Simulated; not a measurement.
# H6Cs2Be2, r2SCAN with spin-orbit coupling: a self-consistent calculation at fixed positions

Program: an electronic-structure code (development build), plane waves with its own PAW datasets. The cell is strained, with displaced atoms. It was generated, and needn't be a real material.

## Input

Lengths are in Å, energies in eV and positions fractional. Keys for the starting density, mixing and convergence are left out.

```yaml
crystal:
  lattice:
    - [5.17875, 0.012684, 0.01268]
    - [0.014772, 6.01536, 0.052301]
    - [-2.440663, 0.059727, 7.533816]
  atoms:
    - { symbol: H, position: [0.917741, 0.241952, 0.637788] }
    - { symbol: H, position: [0.092598, 0.756392, 0.359265] }
    - { symbol: Cs, position: [0.186001, 0.74459, 0.762982] }
    - { symbol: Cs, position: [0.812985, 0.249444, 0.225517] }
    - { symbol: H, position: [0.695959, 0.46036, 0.827676] }
    - { symbol: H, position: [0.301654, 0.95415, 0.176826] }
    - { symbol: H, position: [0.309461, 0.539736, 0.171297] }
    - { symbol: H, position: [0.706569, 0.047709, 0.83452] }
    - { symbol: Be, position: [0.758537, 0.254276, 0.76226] }
    - { symbol: Be, position: [0.231061, 0.749471, 0.231251] }
kpoints:
  mp_grid: { grid: [4, 3, 3], shift: [0.0, 0.0, 0.0] }
magnetization:
  noncollinear: true
  spin_orbit: true
scf:
  occupations: { method: methfessel_paxton, width: 0.2392 }
hamiltonian:
  pseudopotentials: { kind: paw_fr }
  xc: r2scan
basis:
  ecutwfc: 500
```

## Result

- Free energy: -11630.1742 eV per cell, -1163.0174 eV per atom (its zero depends on the PAW datasets)
- Energy extrapolated to zero smearing: -11630.1742 eV per cell
- Valence electrons: 28
- k-points at the start of the run: 19
- Spin: spinor wavefunctions, with every site's spin moment under 0.01 μB

Electrons near each atom are the smooth valence density's integral over a sphere (radii in Å: H 0.66, Cs 1.40, Be 1.31). The spheres may overlap, only waves up to 11 Å⁻¹ are summed, and the values aren't ionic charges.

| Atom | Electrons |
|---|---|
| H 1 | 0.68 |
| H 2 | 0.70 |
| Cs 3 | 6.68 |
| Cs 4 | 6.68 |
| H 5 | 0.70 |
| H 6 | 0.71 |
| H 7 | 0.69 |
| H 8 | 0.70 |
| Be 9 | 2.12 |
| Be 10 | 2.19 |

Long-wave Fourier components of the smooth valence density, as its integral over the cell times exp(-iG·r), in electrons:

| h k l | d, Å | Re | Im |
|---|---|---|---|
| 0 0 1 | 7.539 | 2.68 | 0.01 |
| 0 1 0 | 6.015 | -0.16 | -0.01 |
| 1 0 0 | 4.930 | 5.12 | -0.02 |
| 1 0 -1 | 4.864 | -5.10 | 0.33 |
| 0 1 1 | 4.742 | -6.33 | -0.64 |
| 0 1 -1 | 4.662 | 6.10 | -0.11 |
| 1 1 0 | 3.832 | 12.0 | 0.14 |
| 1 -1 0 | 3.794 | -11.7 | 0.12 |
| 1 -1 -1 | 3.784 | -3.09 | 0.17 |
| 1 1 -1 | 3.780 | 3.37 | 0.03 |
| 0 0 2 | 3.769 | -12.6 | -0.59 |
| 1 0 1 | 3.647 | 0.83 | 0.41 |
| 1 0 -2 | 3.567 | -2.35 | 0.43 |
| 0 1 2 | 3.219 | -2.09 | -0.14 |

This state isn't known to be the ground state.
